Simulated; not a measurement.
# Na4Ti2Fe2, PBE with spin-orbit coupling: a self-consistent calculation at fixed positions

Program: an electronic-structure code (development build), plane waves with its own PAW datasets. The cell is a known structure type with other elements put in, at an estimated volume. It was generated, and needn't be a real material.

## Input

Lengths are in Å, energies in eV and positions fractional. Keys for the starting density, mixing and convergence are left out.

```yaml
crystal:
  lattice:
    - [4.603659, 0.0, 0.0]
    - [-2.30183, 3.986889, 0.0]
    - [0.0, 0.0, 9.328176]
  atoms:
    - { symbol: Na, position: [0.3333, 0.6667, 0.4184] }
    - { symbol: Na, position: [0.6666, 0.3333, 0.9184] }
    - { symbol: Na, position: [0.3333, 0.6667, 0.0816] }
    - { symbol: Na, position: [0.6667, 0.3334, 0.5816] }
    - { symbol: Ti, position: [0.0, 0.0, 0.25], spin: 1, spin_axis: [0.0, 0.0, 1.0] }
    - { symbol: Ti, position: [0.0, 0.0, 0.75], spin: -1, spin_axis: [0.0, 0.0, 1.0] }
    - { symbol: Fe, position: [0.3333, 0.6667, 0.75], spin: 4, spin_axis: [0.0, 0.0, 1.0] }
    - { symbol: Fe, position: [0.6666, 0.3333, 0.25], spin: -4, spin_axis: [0.0, 0.0, 1.0] }
kpoints:
  mp_grid: { grid: [5, 5, 2], shift: [0.0, 0.0, 0.0] }
magnetization:
  noncollinear: true
  spin_orbit: true
scf:
  occupations: { method: fermi_dirac }
hamiltonian:
  pseudopotentials: { kind: paw_fr }
  xc: pbe
basis:
  ecutwfc: 420
```

## Result

- Free energy: -19900.5538 eV per cell, -2487.5692 eV per atom (its zero depends on the PAW datasets)
- Energy extrapolated to zero smearing: -19900.4261 eV per cell
- Valence electrons: 92
- k-points at the start of the run: 50
- Spin: spinor wavefunctions
- Total spin moment of the cell: about (0.0, 0.0, 0.0) μB

Electrons near each atom are the smooth valence density's integral over a sphere (radii in Å: Na 1.40, Ti 1.40, Fe 1.40). The spheres may overlap, only waves up to 11 Å⁻¹ are summed, and the values aren't ionic charges. The spin moments are the program's own, under a smooth weight round each atom that overlaps its neighbours', so an atom can show some of a neighbour's spin and they needn't add up to the total.

| Atom | Electrons | Spin moment (x, y, z), μB |
|---|---|---|
| Na 1 | 8.42 | 0.00, 0.00, 0.04 |
| Na 2 | 8.42 | 0.00, 0.00, -0.04 |
| Na 3 | 8.42 | 0.00, 0.00, 0.04 |
| Na 4 | 8.42 | 0.00, 0.00, -0.04 |
| Ti 5 | 10.71 | -0.05, 0.01, 1.39 |
| Ti 6 | 10.71 | 0.05, -0.01, -1.39 |
| Fe 7 | 15.33 | -0.08, 0.02, 2.25 |
| Fe 8 | 15.33 | 0.08, -0.02, -2.25 |

Long-wave Fourier components of the smooth valence density, as its integral over the cell times exp(-iG·r), in electrons:

| h k l | d, Å | Re | Im |
|---|---|---|---|
| 0 0 2 | 4.664 | -30.6 | 0.00 |
| 0 1 0 | 3.987 | -10.3 | 0.00 |
| 1 -1 0 | 3.987 | -10.3 | -0.01 |
| 1 0 0 | 3.987 | -10.3 | -0.01 |
| 0 1 1 | 3.666 | -9.67 | 0.00 |
| 0 1 -1 | 3.666 | 9.68 | 0.00 |
| 1 -1 1 | 3.666 | -9.67 | 0.00 |
| 1 -1 -1 | 3.666 | 9.67 | 0.00 |
| 1 0 1 | 3.666 | 9.66 | 0.00 |
| 1 0 -1 | 3.666 | -9.67 | -0.01 |
| 0 1 2 | 3.031 | -10.1 | 0.00 |
| 0 1 -2 | 3.031 | -10.1 | 0.00 |
| 1 -1 2 | 3.031 | -10.1 | 0.00 |
| 1 -1 -2 | 3.031 | -10.1 | 0.00 |

This state isn't known to be the ground state.
